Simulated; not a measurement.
# GdGa, a composed functional: a self-consistent calculation at fixed positions

Program: an electronic-structure code (development build), plane waves with its own PAW datasets. The cell is a known structure type with other elements put in, at an estimated volume. It was generated, and needn't be a real material.

## Input

Lengths are in Å, energies in eV and positions fractional. Keys for the starting density, mixing and convergence are left out.

```yaml
crystal:
  lattice:
    - [3.640191, 0.0, 0.0]
    - [0.0, 3.640191, 0.0]
    - [0.0, 0.0, 3.459607]
  atoms:
    - { symbol: Gd, position: [0.0, 0.0, 0.0] }
    - { symbol: Ga, position: [0.5, 0.5, 0.5] }
kpoints:
  mp_grid: { grid: [5, 5, 5], shift: [0.0, 0.0, 0.5] }
magnetization:
  spin_polarized: false
scf:
  occupations: { method: fermi_dirac }
  lower_state_search: standard
hamiltonian:
  pseudopotentials: { kind: paw }
  xc: { exchange: r2scan, correlation: pbe }
basis:
  ecutwfc: 500
```

## Result

- Free energy: -13128.0345 eV per cell, -6564.0173 eV per atom (its zero depends on the PAW datasets)
- Energy extrapolated to zero smearing: -13127.9665 eV per cell
- Valence electrons: 31
- k-points at the start of the run: 63 (the crystal's symmetry wasn't imposed)
- Spin: not polarised

Electrons near each atom are the smooth valence density's integral over a sphere (radii in Å: Gd 1.40, Ga 1.40). The spheres may overlap, only waves up to 11 Å⁻¹ are summed, and the values aren't ionic charges.

| Atom | Electrons |
|---|---|
| Gd 1 | 15.95 |
| Ga 2 | 11.99 |

Long-wave Fourier components of the smooth valence density, as the integral over the cell of the density times exp(-iG·r), in electrons:

| h k l | d, Å | Re | Im |
|---|---|---|---|
| 0 1 0 | 3.640 | 2.08 | 0.00 |
| 1 0 0 | 3.640 | 2.08 | 0.00 |
| 0 0 1 | 3.460 | 1.90 | 0.00 |
| 1 1 0 | 2.574 | 17.4 | 0.00 |
| 1 -1 0 | 2.574 | 17.4 | 0.00 |
| 0 1 1 | 2.508 | 17.0 | 0.00 |
| 0 1 -1 | 2.508 | 17.0 | 0.00 |
| 1 0 1 | 2.508 | 17.0 | 0.00 |
| 1 0 -1 | 2.508 | 17.0 | 0.00 |
| 1 1 1 | 2.065 | 0.04 | 0.00 |
| 1 1 -1 | 2.065 | 0.04 | 0.00 |
| 1 -1 1 | 2.065 | 0.04 | 0.00 |
| 1 -1 -1 | 2.065 | 0.04 | 0.00 |
| 0 2 0 | 1.820 | 12.1 | 0.00 |

This state isn't known to be the ground state. Spin polarisation was switched off, and a magnetic state may lie much lower.
